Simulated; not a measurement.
# Yb2Sb2, a composed functional: a self-consistent calculation at fixed positions

Program: an electronic-structure code (development build), plane waves with its own PAW datasets. The cell is a slab in vacuum. It was generated, and needn't be a real material.

## Input

Lengths are in Å, energies in eV and positions fractional. Keys for the starting density, mixing and convergence are left out.

```yaml
crystal:
  lattice:
    - [4.065862, 0.0, 0.0]
    - [2.039832, -3.502219, 0.0]
    - [0.0, 0.0, 22.13479595]
  atoms:
    - { symbol: Yb, position: [0.972198, 0.1518, 0.38401077] }
    - { symbol: Yb, position: [0.407513, 0.433817, 0.53370116] }
    - { symbol: Sb, position: [0.792421, 0.747422, 0.47125556] }
    - { symbol: Sb, position: [0.085552, 0.073799, 0.61598923] }
kpoints:
  mp_grid: { grid: [5, 5, 1], shift: [0.5, 0.0, 0.0] }
magnetization:
  spin_polarized: false
scf:
  occupations: { method: fermi_dirac }
  lower_state_search: standard
hamiltonian:
  pseudopotentials: { kind: paw }
  xc: { exchange: r2scan, correlation: pbesol }
efield:
  axis: 3
  dipole_correction: true
basis:
  ecutwfc: 500
```

## Result

- Free energy: -40651.5139 eV per cell, -10162.8785 eV per atom (its zero depends on the PAW datasets)
- Energy extrapolated to zero smearing: -40651.4079 eV per cell
- Valence electrons: 78
- k-points at the start of the run: 13
- Spin: not polarised

Electrons near each atom are the smooth valence density's integral over a sphere (radii in Å: Yb 1.40, Sb 1.40). The spheres may overlap, only waves up to 11 Å⁻¹ are summed, and the values aren't ionic charges.

| Atom | Electrons |
|---|---|
| Yb 1 | 22.02 |
| Yb 2 | 22.34 |
| Sb 3 | 13.58 |
| Sb 4 | 13.05 |

Long-wave Fourier components of the smooth valence density, as its integral over the cell times exp(-iG·r), in electrons:

| h k l | d, Å | Re | Im |
|---|---|---|---|
| 0 0 1 | 22.135 | -66.6 | -3.58 |
| 0 0 2 | 11.067 | 38.8 | 4.28 |
| 0 0 3 | 7.378 | -9.02 | -0.96 |
| 0 0 4 | 5.534 | -9.15 | -5.30 |
| 0 0 5 | 4.427 | 10.5 | 11.9 |
| 0 0 6 | 3.689 | 0.57 | -15.8 |
| 1 1 0 | 3.519 | 18.0 | -3.43 |
| 1 0 0 | 3.513 | 13.9 | -2.03 |
| 0 1 0 | 3.502 | 2.74 | -16.0 |
| 1 1 1 | 3.476 | -18.7 | -2.49 |
| 1 1 -1 | 3.476 | -7.86 | -0.49 |
| 1 0 1 | 3.470 | 1.73 | -8.06 |
| 1 0 -1 | 3.470 | -16.8 | 11.0 |
| 0 1 1 | 3.459 | -1.55 | 6.91 |

This state isn't known to be the ground state.
